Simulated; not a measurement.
# Fe2Li2As2, PBE: a self-consistent calculation at fixed positions

Program: an electronic-structure code (development build), plane waves with its own PAW datasets. The cell is disordered. It was generated, and needn't be a real material.

## Input

Lengths are in Å, energies in eV and positions fractional. Keys for the starting density, mixing and convergence are left out.

```yaml
crystal:
  lattice:
    - [4.738572, -0.43786, 1.137678]
    - [-1.271083, 3.737672, -0.079716]
    - [-0.87792, 0.797572, 5.617974]
  atoms:
    - { symbol: Fe, position: [0.592925, 0.881596, 0.659909] }
    - { symbol: Fe, position: [0.914773, 0.358361, 0.261533] }
    - { symbol: Li, position: [0.512582, 0.271686, 0.971736] }
    - { symbol: Li, position: [0.009506, 0.548361, 0.676067] }
    - { symbol: As, position: [0.484773, 0.690334, 0.258507] }
    - { symbol: As, position: [0.95274, 0.945752, 0.968247] }
kpoints:
  mp_grid: { grid: [4, 5, 3], shift: [0.5, 0.5, 0.0] }
magnetization:
  spin_polarized: false
scf:
  occupations: { method: fermi_dirac }
  lower_state_search: "off"
hamiltonian:
  pseudopotentials: { kind: paw }
  xc: pbe
basis:
  ecutwfc: 420
```

## Result

- Free energy: -19080.1674 eV per cell, -3180.0279 eV per atom (its zero depends on the PAW datasets)
- Energy extrapolated to zero smearing: -19080.0004 eV per cell
- Valence electrons: 68
- k-points at the start of the run: 30
- Spin: not polarised

Electrons near each atom are the smooth valence density's integral over a sphere (radii in Å: Fe 1.40, Li 1.40, As 1.40). The spheres may overlap, only waves up to 11 Å⁻¹ are summed, and the values aren't ionic charges.

| Atom | Electrons |
|---|---|
| Fe 1 | 15.36 |
| Fe 2 | 15.47 |
| Li 3 | 3.09 |
| Li 4 | 2.89 |
| As 5 | 14.06 |
| As 6 | 14.16 |

Long-wave Fourier components of the smooth valence density, as its integral over the cell times exp(-iG·r), in electrons:

| h k l | d, Å | Re | Im |
|---|---|---|---|
| 0 0 1 | 5.607 | 4.72 | -10.0 |
| 1 0 0 | 4.434 | -0.10 | 16.9 |
| 1 0 1 | 3.754 | 12.0 | -5.64 |
| 1 -1 0 | 3.595 | -2.40 | 24.2 |
| 0 1 0 | 3.540 | 5.49 | 11.2 |
| 0 1 1 | 3.317 | -0.83 | 16.3 |
| 1 0 -1 | 3.255 | 13.4 | 4.03 |
| 1 -1 -1 | 3.159 | 7.98 | -15.3 |
| 1 -1 1 | 2.909 | 17.4 | -2.73 |
| 0 0 2 | 2.803 | -15.5 | -4.48 |
| 0 1 -1 | 2.749 | 12.2 | -19.8 |
| 1 0 2 | 2.542 | 12.3 | 5.25 |
| 0 1 2 | 2.457 | 20.6 | -5.84 |
| 2 -1 0 | 2.379 | -7.90 | -15.8 |

This state isn't known to be the ground state.
